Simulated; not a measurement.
# Sc9Al4, r2SCAN: a self-consistent calculation at fixed positions

Program: an electronic-structure code (development build), plane waves with its own PAW datasets. The cell is a known structure type with other elements put in, then strained and with its atoms displaced. It was generated, and needn't be a real material.

## Input

Lengths are in Å, energies in eV and positions fractional. Keys for the starting density, mixing and convergence are left out.

```yaml
crystal:
  lattice:
    - [-0.085179, 5.127565, -0.017699]
    - [-8.962738, -2.433994, 5.931464]
    - [1.902816, -0.05155, 5.970816]
  atoms:
    - { symbol: Sc, position: [0.814033, 0.529421, 0.845215] }
    - { symbol: Sc, position: [0.227359, 0.459977, 0.115587] }
    - { symbol: Al, position: [0.866149, 0.720693, 0.240083] }
    - { symbol: Al, position: [0.116466, 0.297716, 0.766378] }
    - { symbol: Sc, position: [0.881371, 0.82345, 0.643945] }
    - { symbol: Sc, position: [0.081057, 0.179908, 0.372658] }
    - { symbol: Sc, position: [0.598756, 0.090875, 0.645868] }
    - { symbol: Sc, position: [0.46375, 0.913726, 0.345891] }
    - { symbol: Al, position: [0.664499, 0.23417, 0.022486] }
    - { symbol: Al, position: [0.352203, 0.753857, 0.945743] }
    - { symbol: Sc, position: [0.720938, 0.381587, 0.490457] }
    - { symbol: Sc, position: [0.339247, 0.613297, 0.566768] }
    - { symbol: Sc, position: [0.961321, 0.000882, 0.985517] }
kpoints:
  mp_grid: { grid: [4, 2, 3], shift: [0.0, 0.5, 0.5] }
magnetization:
  spin_polarized: false
scf:
  occupations: { method: fermi_dirac, width: 0.075 }
  lower_state_search: "off"
hamiltonian:
  pseudopotentials: { kind: paw }
  xc: r2scan
basis:
  ecutwfc: 500
```

## Result

- Free energy: -21425.2364 eV per cell, -1648.0951 eV per atom (its zero depends on the PAW datasets)
- Energy extrapolated to zero smearing: -21425.0694 eV per cell
- Valence electrons: 111
- k-points at the start of the run: 12
- Spin: not polarised

Electrons near each atom are the smooth valence density's integral over a sphere (radii in Å: Sc 1.40, Al 1.40). The spheres may overlap, only waves up to 11 Å⁻¹ are summed, and the values aren't ionic charges.

| Atom | Electrons |
|---|---|
| Sc 1 | 9.48 |
| Sc 2 | 9.41 |
| Al 3 | 1.76 |
| Al 4 | 1.90 |
| Sc 5 | 9.38 |
| Sc 6 | 9.38 |
| Sc 7 | 9.46 |
| Sc 8 | 9.35 |
| Al 9 | 1.80 |
| Al 10 | 1.75 |
| Sc 11 | 9.38 |
| Sc 12 | 9.36 |
| Sc 13 | 9.33 |

Long-wave Fourier components of the smooth valence density, as its integral over the cell times exp(-iG·r), in electrons:

| h k l | d, Å | Re | Im |
|---|---|---|---|
| 0 1 0 | 10.375 | 0.36 | -1.25 |
| 0 0 1 | 6.033 | -15.3 | 6.44 |
| 0 1 1 | 5.962 | -11.3 | -2.57 |
| 0 2 0 | 5.188 | 16.9 | 1.12 |
| 1 0 0 | 5.010 | 5.89 | 7.78 |
| 1 -1 0 | 4.942 | -1.42 | 9.12 |
| 0 1 -1 | 4.693 | 3.61 | 3.82 |
| 0 2 1 | 4.595 | 25.6 | 3.17 |
| 1 1 0 | 4.178 | 2.68 | 1.67 |
| 1 -2 0 | 4.061 | 4.83 | 0.76 |
| 1 -1 -1 | 3.998 | -1.91 | 0.90 |
| 1 0 1 | 3.936 | -3.75 | -2.19 |
| 1 0 -1 | 3.777 | 30.4 | -5.21 |
| 1 1 1 | 3.692 | -12.7 | 8.05 |

This state isn't known to be the ground state.
